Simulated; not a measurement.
# ScGe2, PBE: a self-consistent calculation at fixed positions

Program: an electronic-structure code (development build), plane waves with its own PAW datasets. The cell is a known structure type with other elements put in, then strained and with its atoms displaced. It was generated, and needn't be a real material.

## Input

Lengths are in Å, energies in eV and positions fractional. Keys for the starting density, mixing and convergence are left out.

```yaml
crystal:
  lattice:
    - [0.024052, 3.482872, 0.066174]
    - [3.475036, 0.024052, 0.024865]
    - [1.716141, 1.664565, -4.543806]
  atoms:
    - { symbol: Sc, position: [0.030214, 0.019752, 0.983395] }
    - { symbol: Ge, position: [0.294758, 0.383834, 0.354452] }
    - { symbol: Ge, position: [0.612087, 0.757474, 0.60614] }
kpoints:
  mp_grid: { grid: [6, 6, 4], shift: [0.0, 0.5, 0.0] }
magnetization:
  spin_polarized: false
scf:
  occupations: { method: fermi_dirac }
  lower_state_search: "off"
hamiltonian:
  pseudopotentials: { kind: paw }
  xc: pbe
basis:
  ecutwfc: 420
```

## Result

- Free energy: -10726.6010 eV per cell, -3575.5337 eV per atom (its zero depends on the PAW datasets)
- Energy extrapolated to zero smearing: -10726.5584 eV per cell
- Valence electrons: 39
- k-points at the start of the run: 72
- Spin: not polarised

Electrons near each atom are the smooth valence density's integral over a sphere (radii in Å: Sc 1.40, Ge 1.40). The spheres may overlap, only waves up to 11 Å⁻¹ are summed, and the values aren't ionic charges.

| Atom | Electrons |
|---|---|
| Sc 1 | 9.61 |
| Ge 2 | 13.00 |
| Ge 3 | 13.01 |

Long-wave Fourier components of the smooth valence density, as its integral over the cell times exp(-iG·r), in electrons:

| h k l | d, Å | Re | Im |
|---|---|---|---|
| 0 0 1 | 4.587 | -8.00 | -1.16 |
| 1 0 0 | 3.296 | -3.89 | -4.54 |
| 0 1 0 | 3.264 | -0.34 | 2.57 |
| 0 1 1 | 3.234 | -0.62 | 2.34 |
| 1 0 1 | 3.214 | 2.73 | -2.38 |
| 1 1 1 | 2.476 | 22.0 | -1.55 |
| 1 -1 0 | 2.443 | 17.5 | 10.9 |
| 1 0 -1 | 2.342 | 20.5 | 1.28 |
| 0 1 -1 | 2.312 | 17.4 | -9.20 |
| 0 0 2 | 2.293 | 4.48 | 0.94 |
| 0 1 2 | 2.280 | 19.3 | -2.52 |
| 1 0 2 | 2.255 | 16.3 | 7.04 |
| 1 1 0 | 2.213 | -4.36 | -0.08 |
| 1 -1 -1 | 2.171 | -2.72 | -5.78 |

This state isn't known to be the ground state.
